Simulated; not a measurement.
# Ba2Cd2Ge2Se8, r2SCAN: a self-consistent calculation at fixed positions

Program: an electronic-structure code (development build), plane waves with its own PAW datasets. The cell is a known structure type with other elements put in, at an estimated volume. It was generated, and needn't be a real material.

## Input

Lengths are in Å, energies in eV and positions fractional. Keys for the starting density, mixing and convergence are left out.

```yaml
crystal:
  lattice:
    - [-11.09499, 0.0, 0.0]
    - [0.0, -5.438073, 3.294833]
    - [0.0, 5.438073, 3.294833]
  atoms:
    - { symbol: Ba, position: [0.0, 0.99968, 0.99968] }
    - { symbol: Ba, position: [0.5, 0.99968, 0.99968] }
    - { symbol: Cd, position: [0.75, 0.60214, 0.26426] }
    - { symbol: Cd, position: [0.25, 0.26426, 0.60214] }
    - { symbol: Ge, position: [0.75, 0.26324, 0.69656] }
    - { symbol: Ge, position: [0.25, 0.69656, 0.26324] }
    - { symbol: Se, position: [0.41699, 0.92513, 0.46627] }
    - { symbol: Se, position: [0.58301, 0.46627, 0.92513] }
    - { symbol: Se, position: [0.08301, 0.92513, 0.46627] }
    - { symbol: Se, position: [0.91699, 0.46627, 0.92513] }
    - { symbol: Se, position: [0.75, 0.89248, 0.69392] }
    - { symbol: Se, position: [0.25, 0.69392, 0.89248] }
    - { symbol: Se, position: [0.75, 0.18434, 0.30746] }
    - { symbol: Se, position: [0.25, 0.30746, 0.18434] }
kpoints:
  mp_grid: { grid: [2, 3, 3], shift: [0.0, 0.5, 0.5] }
magnetization:
  spin_polarized: false
scf:
  occupations: { method: fermi_dirac }
  lower_state_search: "off"
hamiltonian:
  pseudopotentials: { kind: paw }
  xc: r2scan
basis:
  ecutwfc: 500
```

## Result

- Free energy: -80911.2921 eV per cell, -5779.3780 eV per atom (its zero depends on the PAW datasets)
- Energy extrapolated to zero smearing: -80911.2921 eV per cell
- Valence electrons: 216
- k-points at the start of the run: 8
- Spin: not polarised

Electrons near each atom are the smooth valence density's integral over a sphere (radii in Å: Ba 1.40, Cd 1.40, Ge 1.40, Se 1.40). The spheres may overlap, only waves up to 11 Å⁻¹ are summed, and the values aren't ionic charges.

| Atom | Electrons |
|---|---|
| Ba 1 | 7.34 |
| Ba 2 | 7.34 |
| Cd 3 | 18.76 |
| Cd 4 | 18.76 |
| Ge 5 | 13.25 |
| Ge 6 | 13.25 |
| Se 7 | 15.13 |
| Se 8 | 15.13 |
| Se 9 | 15.13 |
| Se 10 | 15.13 |
| Se 11 | 15.19 |
| Se 12 | 15.19 |
| Se 13 | 15.15 |
| Se 14 | 15.15 |

Long-wave Fourier components of the smooth valence density, as its integral over the cell times exp(-iG·r), in electrons:

| h k l | d, Å | Re | Im |
|---|---|---|---|
| 0 0 1 | 5.636 | -2.27 | -4.73 |
| 0 1 0 | 5.636 | -2.27 | -4.73 |
| 2 0 0 | 5.548 | -73.6 | 0.00 |
| 0 1 -1 | 5.438 | -52.2 | 0.00 |
| 1 0 1 | 5.025 | -9.02 | 8.95 |
| 1 0 -1 | 5.025 | 9.02 | 8.95 |
| 1 1 0 | 5.025 | 9.02 | -8.95 |
| 1 -1 0 | 5.025 | -9.02 | -8.95 |
| 1 1 -1 | 4.883 | 18.9 | 0.00 |
| 1 -1 1 | 4.883 | -18.9 | 0.00 |
| 2 0 1 | 3.954 | 21.4 | 13.6 |
| 2 0 -1 | 3.954 | 21.4 | -13.6 |
| 2 1 0 | 3.954 | 21.4 | 13.6 |
| 2 -1 0 | 3.954 | 21.4 | -13.6 |

This state isn't known to be the ground state.
